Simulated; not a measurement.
# ZnK4As2, PBE: a self-consistent calculation at fixed positions

Program: an electronic-structure code (development build), plane waves with its own PAW datasets. The cell is a known structure type with other elements put in, then strained and with its atoms displaced. It was generated, and needn't be a real material.

## Input

Lengths are in Å, energies in eV and positions fractional. Keys for the starting density, mixing and convergence are left out.

```yaml
crystal:
  lattice:
    - [2.89401, 4.988003, 0.015946]
    - [-2.917438, 5.001529, 0.028986]
    - [-0.01193, -3.290568, 8.777656]
  atoms:
    - { symbol: Zn, position: [0.048943, 0.963458, 0.026292] }
    - { symbol: K, position: [0.386977, 0.335059, 0.124189] }
    - { symbol: K, position: [0.63235, 0.586274, 0.887546] }
    - { symbol: As, position: [0.132879, 0.052763, 0.252051] }
    - { symbol: As, position: [0.966511, 0.919339, 0.772077] }
    - { symbol: K, position: [0.171666, 0.189105, 0.625919] }
    - { symbol: K, position: [0.812471, 0.801356, 0.36434] }
kpoints:
  mp_grid: { grid: [4, 4, 2], shift: [0.0, 0.5, 0.5] }
magnetization:
  spin_polarized: false
scf:
  occupations: { method: cold, width: 0.0979 }
  lower_state_search: "off"
hamiltonian:
  pseudopotentials: { kind: paw }
  xc: pbe
basis:
  ecutwfc: 420
```

## Result

- Free energy: -19184.5682 eV per cell, -2740.6526 eV per atom (its zero depends on the PAW datasets)
- Energy extrapolated to zero smearing: -19184.5682 eV per cell
- Valence electrons: 78
- k-points at the start of the run: 16
- Spin: not polarised

Electrons near each atom are the smooth valence density's integral over a sphere (radii in Å: Zn 1.40, K 1.40, As 1.40). The spheres may overlap, only waves up to 11 Å⁻¹ are summed, and the values aren't ionic charges.

| Atom | Electrons |
|---|---|
| Zn 1 | 11.90 |
| K 2 | 7.83 |
| K 3 | 7.84 |
| As 4 | 14.38 |
| As 5 | 14.07 |
| K 6 | 7.84 |
| K 7 | 7.82 |

Long-wave Fourier components of the smooth valence density, as its integral over the cell times exp(-iG·r), in electrons:

| h k l | d, Å | Re | Im |
|---|---|---|---|
| 0 0 1 | 8.792 | 14.0 | -2.74 |
| 0 1 0 | 4.952 | 29.1 | 2.20 |
| 1 0 0 | 4.926 | 27.3 | -9.18 |
| 1 1 -1 | 4.899 | 22.3 | -4.40 |
| 0 1 -1 | 4.689 | 8.09 | 5.68 |
| 1 0 -1 | 4.685 | 10.1 | -4.94 |
| 1 1 0 | 4.685 | 15.5 | -4.88 |
| 0 0 2 | 4.396 | -15.1 | 0.41 |
| 0 1 1 | 4.017 | -5.31 | -1.79 |
| 1 0 1 | 3.992 | -9.05 | 1.22 |
| 1 1 -2 | 3.964 | -4.71 | 0.24 |
| 1 1 1 | 3.643 | 11.9 | 5.38 |
| 1 0 -2 | 3.633 | 9.00 | 3.08 |
| 0 1 -2 | 3.627 | 6.83 | 2.36 |

This state isn't known to be the ground state.
